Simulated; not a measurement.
# Te, B3LYP: a self-consistent calculation at fixed positions

Program: an electronic-structure code (development build), plane waves with its own PAW datasets. The system is an isolated atom, molecule or cluster in a periodic box.

## Input

Lengths are in Å, energies in eV and positions fractional. Keys for the starting density, mixing and convergence are left out.

```yaml
crystal:
  lattice:
    - [8.844467, 0.0, 0.0]
    - [0.0, 8.844467, 0.0]
    - [0.0, 0.0, 8.844467]
  atoms:
    - { symbol: Te, position: [0.5, 0.5, 0.5], spin: 2.0 }
kpoints:
  mp_grid: { grid: [1, 1, 1], shift: [0, 0, 0] }
magnetization:
  spin_polarized: true
scf:
  occupations: { method: gaussian, width: 0.0175 }
hamiltonian:
  pseudopotentials: { kind: paw }
  xc: b3lyp
basis:
  ecutwfc: 420
```

## Result

- Free energy: -6993.0001 eV per cell, -6993.0001 eV per atom (its zero depends on the PAW datasets)
- Energy extrapolated to zero smearing: -6993.0001 eV per cell
- Valence electrons: 16
- k-points at the start of the run: 1
- Spin: collinear
- Total spin moment of the cell: about 2.0 μB

Electrons near each atom are the smooth valence density's integral over a sphere (radii in Å: Te 1.40). The spheres may overlap, only waves up to 11 Å⁻¹ are summed, and the values aren't ionic charges. The spin moments are the program's own, from other spheres that don't overlap.

| Atom | Electrons | Spin moment, μB |
|---|---|---|
| Te 1 | 13.82 | 2.00 |

Long-wave Fourier components of the smooth valence density, as its integral over the cell times exp(-iG·r), in electrons:

| h k l | d, Å | Re | Im |
|---|---|---|---|
| 0 0 1 | 8.845 | -14.8 | 0.00 |
| 0 1 0 | 8.845 | -14.8 | 0.00 |
| 1 0 0 | 8.845 | -14.8 | 0.00 |
| 0 1 1 | 6.254 | 13.9 | 0.00 |
| 0 1 -1 | 6.254 | 13.7 | 0.00 |
| 1 0 1 | 6.254 | 13.7 | 0.00 |
| 1 0 -1 | 6.254 | 13.9 | 0.00 |
| 1 1 0 | 6.254 | 13.9 | 0.00 |
| 1 -1 0 | 6.254 | 13.7 | 0.00 |
| 1 1 1 | 5.106 | -13.0 | 0.00 |
| 1 1 -1 | 5.106 | -13.0 | 0.00 |
| 1 -1 1 | 5.106 | -12.6 | 0.00 |
| 1 -1 -1 | 5.106 | -13.0 | 0.00 |
| 0 0 2 | 4.422 | 12.1 | 0.00 |

This state isn't known to be the ground state.
